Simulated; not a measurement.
# O4Ag2Ga2, PBE with spin-orbit coupling: a self-consistent calculation at fixed positions

Program: an electronic-structure code (development build), plane waves with its own PAW datasets. The cell is strained, with displaced atoms. It was generated, and needn't be a real material.

## Input

Lengths are in Å, energies in eV and positions fractional. Keys for the starting density, mixing and convergence are left out.

```yaml
crystal:
  lattice:
    - [3.016481, -0.060048, -0.003196]
    - [-1.560244, 2.690349, -0.011451]
    - [-0.013042, -0.061495, 12.692516]
  atoms:
    - { symbol: O, position: [0.323254, 0.613148, 0.089132] }
    - { symbol: O, position: [0.627297, 0.326611, 0.589607] }
    - { symbol: O, position: [0.310501, 0.698082, 0.42435] }
    - { symbol: O, position: [0.683156, 0.364309, 0.924345] }
    - { symbol: Ag, position: [0.307968, 0.662945, 0.239863] }
    - { symbol: Ag, position: [0.672754, 0.31442, 0.756583] }
    - { symbol: Ga, position: [0.977037, 0.988664, 0.996191] }
    - { symbol: Ga, position: [0.001738, 0.005418, 0.50664] }
kpoints:
  mp_grid: { grid: [7, 7, 2], shift: [0.5, 0.0, 0.0] }
magnetization:
  noncollinear: true
  spin_orbit: true
scf:
  occupations: { method: cold, width: 0.0491 }
hamiltonian:
  pseudopotentials: { kind: paw_fr }
  xc: pbe
basis:
  ecutwfc: 420
```

## Result

- Free energy: -25020.8494 eV per cell, -3127.6062 eV per atom (its zero depends on the PAW datasets)
- Energy extrapolated to zero smearing: -25020.8494 eV per cell
- Valence electrons: 88
- k-points at the start of the run: 50
- Spin: spinor wavefunctions, with every site's spin moment under 0.01 μB

Electrons near each atom are the smooth valence density's integral over a sphere (radii in Å: O 0.95, Ag 1.40, Ga 1.40). The spheres may overlap, only waves up to 11 Å⁻¹ are summed, and the values aren't ionic charges.

| Atom | Electrons |
|---|---|
| O 1 | 5.72 |
| O 2 | 5.70 |
| O 3 | 5.65 |
| O 4 | 5.74 |
| Ag 5 | 18.18 |
| Ag 6 | 18.07 |
| Ga 7 | 12.68 |
| Ga 8 | 12.65 |

Long-wave Fourier components of the smooth valence density, as the integral over the cell of the density times exp(-iG·r), in electrons:

| h k l | d, Å | Re | Im |
|---|---|---|---|
| 0 0 1 | 12.692 | 1.92 | 0.84 |
| 0 0 2 | 6.346 | 0.68 | -2.19 |
| 0 0 3 | 4.231 | -4.68 | 1.81 |
| 0 0 4 | 3.173 | 35.2 | 2.00 |
| 1 -1 0 | 2.668 | -4.56 | -0.05 |
| 0 1 0 | 2.659 | -2.68 | -0.61 |
| 1 -1 1 | 2.612 | 25.3 | 2.40 |
| 1 -1 -1 | 2.610 | -23.9 | 0.73 |
| 0 1 -1 | 2.607 | -29.1 | -1.75 |
| 0 1 1 | 2.597 | 23.4 | 2.14 |
| 1 0 0 | 2.579 | -0.38 | -0.21 |
| 0 0 5 | 2.538 | 5.97 | 2.91 |
| 1 0 -1 | 2.531 | 26.7 | 3.38 |
| 1 0 1 | 2.524 | -26.3 | 0.81 |

This state isn't known to be the ground state.
